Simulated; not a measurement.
# PrAg2Si2, PBE: a self-consistent calculation at fixed positions

Program: an electronic-structure code (development build), plane waves with its own PAW datasets. The cell is strained, with displaced atoms. It was generated, and needn't be a real material.

## Input

Lengths are in Å, energies in eV and positions fractional. Keys for the starting density, mixing and convergence are left out.

```yaml
crystal:
  lattice:
    - [-0.021698, 4.081375, 0.031042]
    - [4.17485, -0.021698, 0.043573]
    - [2.021634, 1.990697, -5.506067]
  atoms:
    - { symbol: Pr, position: [0.987522, 0.988273, 0.010881], spin: 2.0 }
    - { symbol: Ag, position: [0.746735, 0.247382, 0.507433], spin: 0.0 }
    - { symbol: Ag, position: [0.25714, 0.755237, 0.50126], spin: 0.0 }
    - { symbol: Si, position: [0.378306, 0.372532, 0.242832], spin: 0.0 }
    - { symbol: Si, position: [0.615743, 0.606323, 0.759876], spin: 0.0 }
kpoints:
  mp_grid: { grid: [5, 5, 3], shift: [0.5, 0.0, 0.0] }
magnetization:
  spin_polarized: true
scf:
  occupations: { method: fermi_dirac, width: 0.0784 }
hamiltonian:
  pseudopotentials: { kind: paw }
  xc: pbe
basis:
  ecutwfc: 420
```

## Result

- Free energy: -23388.9432 eV per cell, -4677.7886 eV per atom (its zero depends on the PAW datasets)
- Energy extrapolated to zero smearing: -23388.8777 eV per cell
- Valence electrons: 59
- k-points at the start of the run: 38
- Spin: collinear
- Total spin moment of the cell: about 2.3 μB

Electrons near each atom are the smooth valence density's integral over a sphere (radii in Å: Pr 1.40, Ag 1.40, Si 1.40). The spheres may overlap, only waves up to 11 Å⁻¹ are summed, and the values aren't ionic charges. The spin moments are the program's own, from other spheres that don't overlap.

| Atom | Electrons | Spin moment, μB |
|---|---|---|
| Pr 1 | 10.42 | 2.13 |
| Ag 2 | 18.37 | 0.00 |
| Ag 3 | 18.37 | 0.00 |
| Si 4 | 3.46 | 0.00 |
| Si 5 | 3.48 | 0.00 |

Long-wave Fourier components of the smooth valence density, as its integral over the cell times exp(-iG·r), in electrons:

| h k l | d, Å | Re | Im |
|---|---|---|---|
| 0 0 1 | 5.542 | -23.1 | 0.23 |
| 0 1 0 | 3.933 | 5.53 | 0.37 |
| 0 1 1 | 3.880 | 4.75 | -0.11 |
| 1 0 0 | 3.848 | 3.79 | 0.55 |
| 1 0 1 | 3.811 | 5.20 | 0.04 |
| 1 -1 0 | 2.934 | -17.5 | 0.02 |
| 1 1 1 | 2.902 | -17.4 | 1.78 |
| 0 1 -1 | 2.795 | 5.02 | 0.78 |
| 0 0 2 | 2.771 | 26.8 | -1.96 |
| 1 0 -1 | 2.759 | 7.16 | 0.77 |
| 0 1 2 | 2.739 | 5.59 | -0.23 |
| 1 0 2 | 2.719 | 5.95 | -0.29 |
| 1 1 0 | 2.598 | 26.8 | 0.21 |
| 1 -1 1 | 2.597 | 26.9 | -0.99 |

This state isn't known to be the ground state. An open f shell has many self-consistent states, and a run often ends in a higher one.
